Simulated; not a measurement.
# B13I, r2SCAN: a self-consistent calculation at fixed positions

Program: an electronic-structure code (development build), plane waves with its own PAW datasets. The cell is a known structure type with other elements put in, at an estimated volume. It was generated, and needn't be a real material.

## Input

Lengths are in Å, energies in eV and positions fractional. Keys for the starting density, mixing and convergence are left out.

```yaml
crystal:
  lattice:
    - [3.091851, 3.234024, 3.433752]
    - [3.091851, -3.234024, 3.433752]
    - [2.609191, 0.0, -3.433752]
  atoms:
    - { symbol: B, position: [0.0, 0.0, 0.0] }
    - { symbol: I, position: [0.0, 0.0, 0.5] }
    - { symbol: B, position: [0.61406, 0.61406, 0.93392] }
    - { symbol: B, position: [0.38594, 0.38594, 0.06608] }
    - { symbol: B, position: [0.22002, 0.22002, 0.37074] }
    - { symbol: B, position: [0.77998, 0.77998, 0.62926] }
    - { symbol: B, position: [0.37112, 0.78158, 0.3187] }
    - { symbol: B, position: [0.21842, 0.62888, 0.6813] }
    - { symbol: B, position: [0.62888, 0.21842, 0.6813] }
    - { symbol: B, position: [0.78158, 0.37112, 0.3187] }
    - { symbol: B, position: [0.3544, 0.9965, 0.8023] }
    - { symbol: B, position: [0.0035, 0.6456, 0.1977] }
    - { symbol: B, position: [0.6456, 0.0035, 0.1977] }
    - { symbol: B, position: [0.9965, 0.3544, 0.8023] }
kpoints:
  mp_grid: { grid: [4, 4, 4], shift: [0.0, 0.0, 0.0] }
magnetization:
  spin_polarized: false
scf:
  occupations: { method: cold, width: 0.0338 }
  lower_state_search: "off"
hamiltonian:
  pseudopotentials: { kind: paw }
  xc: r2scan
basis:
  ecutwfc: 500
```

## Result

- Free energy: -9522.4533 eV per cell, -680.1752 eV per atom (its zero depends on the PAW datasets)
- Energy extrapolated to zero smearing: -9522.4527 eV per cell
- Valence electrons: 56
- k-points at the start of the run: 24
- Spin: not polarised

Electrons near each atom are the smooth valence density's integral over a sphere (radii in Å: B 1.15, I 1.40). The spheres may overlap, only waves up to 11 Å⁻¹ are summed, and the values aren't ionic charges.

| Atom | Electrons |
|---|---|
| B 1 | 2.92 |
| I 2 | 16.34 |
| B 3 | 2.42 |
| B 4 | 2.42 |
| B 5 | 2.55 |
| B 6 | 2.55 |
| B 7 | 2.54 |
| B 8 | 2.54 |
| B 9 | 2.54 |
| B 10 | 2.54 |
| B 11 | 2.59 |
| B 12 | 2.59 |
| B 13 | 2.59 |
| B 14 | 2.59 |

Long-wave Fourier components of the smooth valence density, as its integral over the cell times exp(-iG·r), in electrons:

| h k l | d, Å | Re | Im |
|---|---|---|---|
| 0 1 0 | 5.268 | 13.1 | 0.00 |
| 1 0 0 | 5.268 | 13.1 | 0.00 |
| 1 1 0 | 4.539 | 11.7 | 0.00 |
| 0 0 1 | 4.237 | -10.5 | 0.00 |
| 0 1 -1 | 3.491 | -11.0 | 0.00 |
| 1 0 -1 | 3.491 | -11.0 | 0.00 |
| 1 1 -1 | 3.434 | -10.3 | 0.00 |
| 1 -1 0 | 3.234 | 9.31 | 0.00 |
| 0 1 1 | 3.139 | -10.3 | 0.00 |
| 1 0 1 | 3.139 | -10.3 | 0.00 |
| 1 1 1 | 2.844 | -8.09 | 0.00 |
| 1 2 0 | 2.741 | 8.30 | 0.00 |
| 2 1 0 | 2.741 | 8.30 | 0.00 |
| 0 2 0 | 2.634 | 7.78 | 0.00 |

This state isn't known to be the ground state.
